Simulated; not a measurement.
# Ag2InSc, HSE06 with spin-orbit coupling: a self-consistent calculation at fixed positions

Program: an electronic-structure code (development build), plane waves with its own PAW datasets. The cell is a known structure type with other elements put in, at an estimated volume. It was generated, and needn't be a real material.

## Input

Lengths are in Å, energies in eV and positions fractional. Keys for the starting density, mixing and convergence are left out.

```yaml
crystal:
  lattice:
    - [0.0, 3.374412, 3.374412]
    - [3.374412, 0.0, 3.374412]
    - [3.374412, 3.374412, 0.0]
  atoms:
    - { symbol: Ag, position: [0.25, 0.25, 0.25] }
    - { symbol: Ag, position: [0.75, 0.75, 0.75] }
    - { symbol: In, position: [0.0, 0.0, 0.0] }
    - { symbol: Sc, position: [0.5, 0.5, 0.5] }
kpoints:
  mp_grid: { grid: [3, 3, 3], shift: [0, 0, 0] }
magnetization:
  noncollinear: true
  spin_orbit: true
scf:
  occupations: { method: fermi_dirac, width: 0.0434 }
hamiltonian:
  pseudopotentials: { kind: paw_fr }
  xc: hse06
basis:
  ecutwfc: 420
```

## Result

The hybrid ran on the mesh above. Its free energy and density were then corrected to a 5×5×5 mesh, by adding the change that a PBE run showed between the two meshes.

- Free energy: -22922.7384 eV per cell, -5730.6846 eV per atom (its zero depends on the PAW datasets)
- Valence electrons: 62
- k-points at the start of the run: 4
- Spin: spinor wavefunctions, with every site's spin moment under 0.01 μB

Electrons near each atom are the smooth valence density's integral over a sphere (radii in Å: Ag 1.40, In 1.40, Sc 1.40). The spheres may overlap, only waves up to 11 Å⁻¹ are summed, and the values aren't ionic charges.

| Atom | Electrons |
|---|---|
| Ag 1 | 18.20 |
| Ag 2 | 18.20 |
| In 3 | 11.54 |
| Sc 4 | 9.40 |

Long-wave Fourier components of the smooth valence density, as its integral over the cell times exp(-iG·r), in electrons:

| h k l | d, Å | Re | Im |
|---|---|---|---|
| 0 0 1 | 3.896 | 1.66 | 0.00 |
| 0 1 0 | 3.896 | 1.66 | 0.00 |
| 1 0 0 | 3.896 | 1.66 | 0.00 |
| 1 1 1 | 3.896 | 1.66 | 0.00 |
| 0 1 1 | 3.374 | -12.2 | 0.00 |
| 1 0 1 | 3.374 | -12.2 | 0.00 |
| 1 1 0 | 3.374 | -12.2 | 0.00 |
| 0 1 -1 | 2.386 | 31.6 | 0.00 |
| 1 0 -1 | 2.386 | 31.6 | 0.00 |
| 1 1 2 | 2.386 | 31.6 | 0.00 |
| 1 2 1 | 2.386 | 31.6 | 0.00 |
| 1 -1 0 | 2.386 | 31.6 | 0.00 |
| 2 1 1 | 2.386 | 31.6 | 0.00 |
| 0 1 2 | 2.035 | 0.69 | 0.00 |

This state isn't known to be the ground state.
